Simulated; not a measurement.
# La4Si4Pt4, r2SCAN: a self-consistent calculation at fixed positions

Program: an electronic-structure code (development build), plane waves with its own PAW datasets. The cell is a known structure type with other elements put in, at an estimated volume. It was generated, and needn't be a real material.

## Input

Lengths are in Å, energies in eV and positions fractional. Keys for the starting density, mixing and convergence are left out.

```yaml
crystal:
  lattice:
    - [6.503684, 0.0, 0.0]
    - [0.0, 6.503684, 0.0]
    - [0.0, 0.0, 6.503684]
  atoms:
    - { symbol: La, position: [0.134, 0.134, 0.134] }
    - { symbol: La, position: [0.366, 0.866, 0.634] }
    - { symbol: La, position: [0.634, 0.366, 0.866] }
    - { symbol: La, position: [0.866, 0.634, 0.366] }
    - { symbol: Si, position: [0.835, 0.835, 0.835] }
    - { symbol: Si, position: [0.665, 0.165, 0.335] }
    - { symbol: Si, position: [0.335, 0.665, 0.165] }
    - { symbol: Si, position: [0.165, 0.335, 0.665] }
    - { symbol: Pt, position: [0.419, 0.419, 0.419] }
    - { symbol: Pt, position: [0.081, 0.581, 0.919] }
    - { symbol: Pt, position: [0.919, 0.081, 0.581] }
    - { symbol: Pt, position: [0.581, 0.919, 0.081] }
kpoints:
  mp_grid: { grid: [3, 3, 3], shift: [0.0, 0.0, 0.0] }
magnetization:
  spin_polarized: false
scf:
  occupations: { method: fermi_dirac }
  lower_state_search: "off"
hamiltonian:
  pseudopotentials: { kind: paw }
  xc: r2scan
basis:
  ecutwfc: 500
```

## Result

- Free energy: -77776.8727 eV per cell, -6481.4061 eV per atom (its zero depends on the PAW datasets)
- Energy extrapolated to zero smearing: -77776.7292 eV per cell
- Valence electrons: 132
- k-points at the start of the run: 4
- Spin: not polarised

Electrons near each atom are the smooth valence density's integral over a sphere (radii in Å: La 1.40, Si 1.40, Pt 1.40). The spheres may overlap, only waves up to 11 Å⁻¹ are summed, and the values aren't ionic charges.

| Atom | Electrons |
|---|---|
| La 1 | 8.14 |
| La 2 | 8.14 |
| La 3 | 8.14 |
| La 4 | 8.14 |
| Si 5 | 3.72 |
| Si 6 | 3.72 |
| Si 7 | 3.72 |
| Si 8 | 3.72 |
| Pt 9 | 17.26 |
| Pt 10 | 17.26 |
| Pt 11 | 17.26 |
| Pt 12 | 17.26 |

Long-wave Fourier components of the smooth valence density, as the integral over the cell of the density times exp(-iG·r), in electrons:

| h k l | d, Å | Re | Im |
|---|---|---|---|
| 0 1 1 | 4.599 | 0.00 | 15.2 |
| 0 1 -1 | 4.599 | 0.00 | 15.2 |
| 1 0 1 | 4.599 | 0.00 | 15.2 |
| 1 0 -1 | 4.599 | 0.00 | -15.2 |
| 1 1 0 | 4.599 | 0.00 | 15.2 |
| 1 -1 0 | 4.599 | 0.00 | 15.2 |
| 1 1 1 | 3.755 | -27.2 | 10.4 |
| 1 1 -1 | 3.755 | -27.2 | -10.4 |
| 1 -1 1 | 3.755 | -27.2 | -10.4 |
| 1 -1 -1 | 3.755 | -27.2 | 10.4 |
| 0 0 2 | 3.252 | 19.9 | 0.00 |
| 0 2 0 | 3.252 | 19.9 | 0.00 |
| 2 0 0 | 3.252 | 19.9 | 0.00 |
| 0 1 2 | 2.909 | 0.00 | -39.5 |

This state isn't known to be the ground state.
